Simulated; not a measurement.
# Te2Ni2Lu7C4S8, a composed functional: a self-consistent calculation at fixed positions

Program: an electronic-structure code (development build), plane waves with its own PAW datasets. The cell is a stack of two films. It was generated, and needn't be a real material.

## Input

Lengths are in Å, energies in eV and positions fractional. Keys for the starting density, mixing and convergence are left out.

```yaml
crystal:
  lattice:
    - [4.105872, -0.042647, 0.024156]
    - [-0.877728, -9.241565, -0.46373]
    - [0.103469, 0.886177, 17.424906]
  atoms:
    - { symbol: Te, position: [0.036742, 0.90676, 0.373335] }
    - { symbol: Ni, position: [0.397878, 0.66759, 0.160406] }
    - { symbol: Ni, position: [0.79912, 0.410885, 0.377653] }
    - { symbol: Te, position: [0.674008, 0.126225, 0.201865] }
    - { symbol: Lu, position: [0.40581, 0.652794, 0.368895] }
    - { symbol: Lu, position: [0.896399, 0.607775, 0.04313] }
    - { symbol: Lu, position: [0.237263, 0.268194, 0.085716] }
    - { symbol: Lu, position: [0.154501, 0.211177, 0.316547] }
    - { symbol: Lu, position: [0.941051, 0.85513, 0.209993] }
    - { symbol: Lu, position: [0.568781, 0.952795, 0.065969] }
    - { symbol: Lu, position: [0.812295, 0.481461, 0.206804] }
    - { symbol: C, position: [0.704737, 0.340904, 0.700431] }
    - { symbol: C, position: [0.828427, 0.37198, 0.95323] }
    - { symbol: C, position: [0.163653, 0.846869, 0.581019] }
    - { symbol: C, position: [0.297617, 0.870691, 0.828545] }
    - { symbol: S, position: [0.368885, 0.000488, 0.479341] }
    - { symbol: S, position: [0.521885, 0.020076, 0.742639] }
    - { symbol: S, position: [0.316621, 0.499526, 0.508605] }
    - { symbol: S, position: [0.456051, 0.494242, 0.7815] }
    - { symbol: S, position: [0.877255, 0.722724, 0.639994] }
    - { symbol: S, position: [0.001653, 0.728973, 0.900166] }
    - { symbol: S, position: [0.007667, 0.209855, 0.612475] }
    - { symbol: S, position: [0.112355, 0.239408, 0.870663] }
kpoints:
  mp_grid: { grid: [5, 2, 1], shift: [0.0, 0.0, 0.5] }
magnetization:
  spin_polarized: false
scf:
  occupations: { method: cold, width: 0.0176 }
  lower_state_search: "off"
hamiltonian:
  pseudopotentials: { kind: paw }
  xc: { exchange: r2scan, correlation: pbe }
basis:
  ecutwfc: 500
```

## Result

- Free energy: -137093.5325 eV per cell, -5960.5884 eV per atom (its zero depends on the PAW datasets)
- Energy extrapolated to zero smearing: -137093.5317 eV per cell
- Valence electrons: 307
- k-points at the start of the run: 6
- Spin: not polarised

Electrons near each atom are the smooth valence density's integral over a sphere (radii in Å: Te 1.40, Ni 1.38, Lu 1.40, C 1.06, S 1.32). The spheres may overlap, only waves up to 11 Å⁻¹ are summed, and the values aren't ionic charges.

| Atom | Electrons |
|---|---|
| Te 1 | 14.29 |
| Ni 2 | 17.53 |
| Ni 3 | 17.25 |
| Te 4 | 14.40 |
| Lu 5 | 22.64 |
| Lu 6 | 22.71 |
| Lu 7 | 22.66 |
| Lu 8 | 22.83 |
| Lu 9 | 22.89 |
| Lu 10 | 22.75 |
| Lu 11 | 22.79 |
| C 12 | 2.91 |
| C 13 | 3.11 |
| C 14 | 3.09 |
| C 15 | 2.93 |
| S 16 | 5.15 |
| S 17 | 4.81 |
| S 18 | 4.95 |
| S 19 | 4.83 |
| S 20 | 5.05 |
| S 21 | 5.04 |
| S 22 | 4.78 |
| S 23 | 4.85 |

Long-wave Fourier components of the smooth valence density, as its integral over the cell times exp(-iG·r), in electrons:

| h k l | d, Å | Re | Im |
|---|---|---|---|
| 0 0 1 | 17.359 | 34.5 | -133 |
| 0 1 0 | 9.215 | -16.0 | 13.2 |
| 0 0 2 | 8.679 | -29.2 | -22.8 |
| 0 1 -1 | 8.500 | -5.61 | -4.42 |
| 0 1 1 | 7.821 | 7.12 | 13.7 |
| 0 1 -2 | 6.660 | -10.6 | 18.9 |
| 0 1 2 | 6.024 | 3.30 | -2.16 |
| 0 0 3 | 5.786 | 13.2 | -41.3 |
| 0 1 -3 | 5.138 | -9.72 | -19.8 |
| 0 1 3 | 4.693 | -0.99 | -6.77 |
| 0 2 0 | 4.607 | -6.94 | -2.52 |
| 0 2 -1 | 4.568 | 4.60 | -11.9 |
| 0 2 1 | 4.346 | -6.98 | -4.65 |
| 0 0 4 | 4.340 | -39.6 | -18.0 |

This state isn't known to be the ground state.
